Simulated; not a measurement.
# Au2Si2Dy, PBE: a self-consistent calculation at fixed positions

Program: an electronic-structure code (development build), plane waves with its own PAW datasets. The cell is a known structure type with other elements put in, then strained and with its atoms displaced. It was generated, and needn't be a real material.

## Input

Lengths are in Å, energies in eV and positions fractional. Keys for the starting density, mixing and convergence are left out.

```yaml
crystal:
  lattice:
    - [-0.059145, 4.107742, 0.05457]
    - [4.113524, -0.059145, 0.033496]
    - [1.985832, 1.956921, -5.038517]
  atoms:
    - { symbol: Au, position: [0.797696, 0.264222, 0.504925] }
    - { symbol: Au, position: [0.193718, 0.7525, 0.510315] }
    - { symbol: Si, position: [0.365962, 0.38713, 0.223808] }
    - { symbol: Si, position: [0.608705, 0.642307, 0.761485] }
    - { symbol: Dy, position: [0.984256, 0.995775, 0.986827] }
kpoints:
  mp_grid: { grid: [5, 5, 4], shift: [0.5, 0.5, 0.0] }
magnetization:
  spin_polarized: false
scf:
  occupations: { method: fermi_dirac }
  lower_state_search: "off"
hamiltonian:
  pseudopotentials: { kind: paw }
  xc: pbe
basis:
  ecutwfc: 420
```

## Result

- Free energy: -38173.7412 eV per cell, -7634.7482 eV per atom (its zero depends on the PAW datasets)
- Energy extrapolated to zero smearing: -38173.3558 eV per cell
- Valence electrons: 66
- k-points at the start of the run: 51
- Spin: not polarised

Electrons near each atom are the smooth valence density's integral over a sphere (radii in Å: Au 1.40, Si 1.40, Dy 1.40). The spheres may overlap, only waves up to 11 Å⁻¹ are summed, and the values aren't ionic charges.

| Atom | Electrons |
|---|---|
| Au 1 | 18.32 |
| Au 2 | 18.31 |
| Si 3 | 3.79 |
| Si 4 | 3.95 |
| Dy 5 | 17.95 |

Long-wave Fourier components of the smooth valence density, as its integral over the cell times exp(-iG·r), in electrons:

| h k l | d, Å | Re | Im |
|---|---|---|---|
| 0 0 1 | 5.081 | -14.4 | 2.93 |
| 1 0 0 | 3.842 | 21.0 | 1.49 |
| 0 1 0 | 3.834 | 11.1 | 0.70 |
| 0 1 1 | 3.789 | 12.2 | 1.70 |
| 1 0 1 | 3.771 | 3.16 | 2.48 |
| 1 -1 0 | 2.948 | -7.52 | -0.48 |
| 1 1 1 | 2.864 | -7.25 | 4.15 |
| 1 0 -1 | 2.648 | 5.36 | -0.32 |
| 0 1 -1 | 2.636 | 13.4 | -0.77 |
| 0 1 2 | 2.593 | 11.6 | 2.17 |
| 1 0 2 | 2.579 | 17.2 | 2.64 |
| 1 -1 -1 | 2.558 | 30.2 | 2.31 |
| 1 -1 1 | 2.542 | 30.0 | 2.34 |
| 0 0 2 | 2.540 | 29.4 | -0.17 |

This state isn't known to be the ground state.
